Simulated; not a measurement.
# Pb2Cl2Sb2, HSE06: a self-consistent calculation at fixed positions

Program: an electronic-structure code (development build), plane waves with its own PAW datasets. The cell is a known structure type with other elements put in, at an estimated volume. It was generated, and needn't be a real material.

## Input

Lengths are in Å, energies in eV and positions fractional. Keys for the starting density, mixing and convergence are left out.

```yaml
crystal:
  lattice:
    - [4.44437, 0.0, 0.0]
    - [0.0, 4.44437, 0.0]
    - [0.0, 0.0, 7.834697]
  atoms:
    - { symbol: Pb, position: [0.0, 0.5, 0.205] }
    - { symbol: Pb, position: [0.5, 0.0, 0.795] }
    - { symbol: Cl, position: [0.0, 0.5, 0.65] }
    - { symbol: Cl, position: [0.5, 0.0, 0.35] }
    - { symbol: Sb, position: [0.5, 0.5, 0.0] }
    - { symbol: Sb, position: [0.0, 0.0, 0.0] }
kpoints:
  mp_grid: { grid: [3, 3, 1], shift: [0, 0, 0] }
magnetization:
  spin_polarized: false
scf:
  occupations: { method: fermi_dirac }
hamiltonian:
  pseudopotentials: { kind: paw }
  xc: hse06
basis:
  ecutwfc: 420
```

## Result

The hybrid ran on the mesh above. Its free energy and density were then corrected to a 4×4×3 mesh, by adding the change that a PBE run showed between the two meshes.

- Free energy: -38955.7395 eV per cell, -6492.6232 eV per atom (its zero depends on the PAW datasets)
- Valence electrons: 72
- k-points at the start of the run: 3
- Spin: not polarised

Electrons near each atom are the smooth valence density's integral over a sphere (radii in Å: Pb 1.40, Cl 1.28, Sb 1.40). The spheres may overlap, only waves up to 11 Å⁻¹ are summed, and the values aren't ionic charges.

| Atom | Electrons |
|---|---|
| Pb 1 | 12.18 |
| Pb 2 | 12.18 |
| Cl 3 | 6.16 |
| Cl 4 | 6.16 |
| Sb 5 | 13.34 |
| Sb 6 | 13.34 |

Long-wave Fourier components of the smooth valence density, as its integral over the cell times exp(-iG·r), in electrons:

| h k l | d, Å | Re | Im |
|---|---|---|---|
| 0 0 1 | 7.835 | 26.5 | 0.00 |
| 0 0 2 | 3.917 | 2.64 | 0.00 |
| 0 1 1 | 3.866 | 0.00 | 10.1 |
| 0 1 -1 | 3.866 | 0.00 | -10.1 |
| 1 0 1 | 3.866 | 0.00 | -10.1 |
| 1 0 -1 | 3.866 | 0.00 | 10.1 |
| 1 1 0 | 3.143 | -4.72 | 0.00 |
| 1 -1 0 | 3.143 | -4.72 | 0.00 |
| 0 1 2 | 2.939 | 0.00 | 14.5 |
| 0 1 -2 | 2.939 | 0.00 | -14.5 |
| 1 0 2 | 2.939 | 0.00 | -14.5 |
| 1 0 -2 | 2.939 | 0.00 | 14.5 |
| 1 1 1 | 2.917 | 17.2 | 0.00 |
| 1 1 -1 | 2.917 | 17.2 | 0.00 |

This state isn't known to be the ground state.
